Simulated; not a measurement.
# Nd2Au4In2, PBE: a self-consistent calculation at fixed positions

Program: an electronic-structure code (development build), plane waves with its own PAW datasets. The cell is a known structure type with other elements put in, at an estimated volume. It was generated, and needn't be a real material.

## Input

Lengths are in Å, energies in eV and positions fractional. Keys for the starting density, mixing and convergence are left out.

```yaml
crystal:
  lattice:
    - [3.49446879, 3.49446879, 6.98893758]
    - [-3.49446879, 3.49446879, 0.0]
    - [3.49446879, 3.49446879, 0.0]
  atoms:
    - { symbol: Nd, position: [0.0, 0.5, 0.5], spin: 3.0 }
    - { symbol: Nd, position: [0.5, 0.0, 0.5], spin: -3.0 }
    - { symbol: Au, position: [0.25, 0.0, 0.25], spin: 0.0 }
    - { symbol: Au, position: [0.75, 0.5, 0.25], spin: 0.0 }
    - { symbol: Au, position: [0.25, 0.5, 0.75], spin: 0.0 }
    - { symbol: Au, position: [0.75, 0.0, 0.75], spin: 0.0 }
    - { symbol: In, position: [0.0, 0.0, 0.0], spin: 0.0 }
    - { symbol: In, position: [0.5, 0.5, 0.0], spin: 0.0 }
kpoints:
  mp_grid: { grid: [3, 4, 5], shift: [0.5, 0.0, 0.0] }
magnetization:
  spin_polarized: true
scf:
  occupations: { method: gaussian, width: 0.0691 }
hamiltonian:
  pseudopotentials: { kind: paw }
  xc: pbe
basis:
  ecutwfc: 420
```

## Result

- Free energy: -78459.9696 eV per cell, -9807.4962 eV per atom (its zero depends on the PAW datasets)
- Energy extrapolated to zero smearing: -78459.9612 eV per cell
- Valence electrons: 130
- k-points at the start of the run: 31 (the crystal's symmetry wasn't imposed)
- Spin: collinear
- Total spin moment of the cell: about 0.0 μB

Electrons near each atom are the smooth valence density's integral over a sphere (radii in Å: Nd 1.40, Au 1.40, In 1.40). The spheres may overlap, only waves up to 11 Å⁻¹ are summed, and the values aren't ionic charges. The spin moments are the program's own, from other spheres that don't overlap.

| Atom | Electrons | Spin moment, μB |
|---|---|---|
| Nd 1 | 11.62 | 3.19 |
| Nd 2 | 11.62 | -3.19 |
| Au 3 | 17.90 | 0.00 |
| Au 4 | 17.90 | 0.00 |
| Au 5 | 17.90 | 0.00 |
| Au 6 | 17.90 | 0.00 |
| In 7 | 11.46 | -0.01 |
| In 8 | 11.46 | 0.01 |

Long-wave Fourier components of the smooth valence density, as its integral over the cell times exp(-iG·r), in electrons:

| h k l | d, Å | Re | Im |
|---|---|---|---|
| 0 0 1 | 4.035 | 0.96 | 0.00 |
| 1 1 0 | 4.035 | 0.96 | 0.00 |
| 1 -1 0 | 4.035 | 0.96 | 0.00 |
| 2 0 1 | 4.035 | 0.96 | 0.00 |
| 1 -1 1 | 3.494 | -20.2 | 0.00 |
| 1 1 1 | 3.494 | -20.2 | 0.00 |
| 2 0 0 | 3.494 | -20.3 | 0.00 |
| 1 1 -1 | 2.471 | 60.4 | 0.00 |
| 2 0 2 | 2.471 | 60.4 | 0.00 |
| 3 1 1 | 2.471 | 60.4 | 0.00 |
| 3 -1 1 | 2.471 | 60.4 | 0.00 |
| 0 2 0 | 2.471 | 60.4 | 0.00 |
| 1 -1 -1 | 2.471 | 60.4 | 0.00 |
| 0 2 1 | 2.107 | 2.97 | 0.00 |

This state isn't known to be the ground state. An open f shell has many self-consistent states, and a run often ends in a higher one.
